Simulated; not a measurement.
# Rh2Ti2, PBE: a self-consistent calculation at fixed positions

Program: an electronic-structure code (development build), plane waves with its own PAW datasets. The cell is strained, with displaced atoms. It was generated, and needn't be a real material.

## Input

Lengths are in Å, energies in eV and positions fractional. Keys for the starting density, mixing and convergence are left out.

```yaml
crystal:
  lattice:
    - [5.827808, -0.054007, -0.011153]
    - [-0.027004, 2.931399, -0.00556]
    - [-0.006252, -0.006233, 3.25532]
  atoms:
    - { symbol: Rh, position: [0.005697, 0.97168, 0.981989] }
    - { symbol: Rh, position: [0.510321, 0.052255, 0.02373] }
    - { symbol: Ti, position: [0.243808, 0.53022, 0.500087] }
    - { symbol: Ti, position: [0.776839, 0.521433, 0.480229] }
kpoints:
  mp_grid: { grid: [3, 6, 6], shift: [0.0, 0.0, 0.0] }
magnetization:
  spin_polarized: false
scf:
  occupations: { method: fermi_dirac }
  lower_state_search: "off"
hamiltonian:
  pseudopotentials: { kind: paw }
  xc: pbe
basis:
  ecutwfc: 420
```

## Result

- Free energy: -17807.5354 eV per cell, -4451.8839 eV per atom (its zero depends on the PAW datasets)
- Energy extrapolated to zero smearing: -17807.4571 eV per cell
- Valence electrons: 58
- k-points at the start of the run: 56
- Spin: not polarised

Electrons near each atom are the smooth valence density's integral over a sphere (radii in Å: Rh 1.40, Ti 1.40). The spheres may overlap, only waves up to 11 Å⁻¹ are summed, and the values aren't ionic charges.

| Atom | Electrons |
|---|---|
| Rh 1 | 16.70 |
| Rh 2 | 16.46 |
| Ti 3 | 11.30 |
| Ti 4 | 11.37 |

Long-wave Fourier components of the smooth valence density, as its integral over the cell times exp(-iG·r), in electrons:

| h k l | d, Å | Re | Im |
|---|---|---|---|
| 1 0 0 | 5.827 | 2.14 | 0.30 |
| 0 0 1 | 3.255 | 7.16 | -1.38 |
| 0 1 0 | 2.931 | 6.14 | 0.81 |
| 2 0 0 | 2.913 | 6.97 | -0.29 |
| 1 0 -1 | 2.847 | -2.38 | -2.11 |
| 1 0 1 | 2.837 | -0.38 | 2.97 |
| 1 -1 0 | 2.638 | -1.60 | -4.70 |
| 1 1 0 | 2.599 | -0.34 | 5.17 |
| 0 1 -1 | 2.182 | 25.3 | -3.22 |
| 2 0 -1 | 2.175 | 24.9 | -3.18 |
| 0 1 1 | 2.174 | 24.3 | -2.35 |
| 2 0 1 | 2.167 | 25.0 | -2.45 |
| 2 -1 0 | 2.086 | 23.6 | -0.04 |
| 1 -1 1 | 2.051 | 0.69 | -1.36 |

This state isn't known to be the ground state.
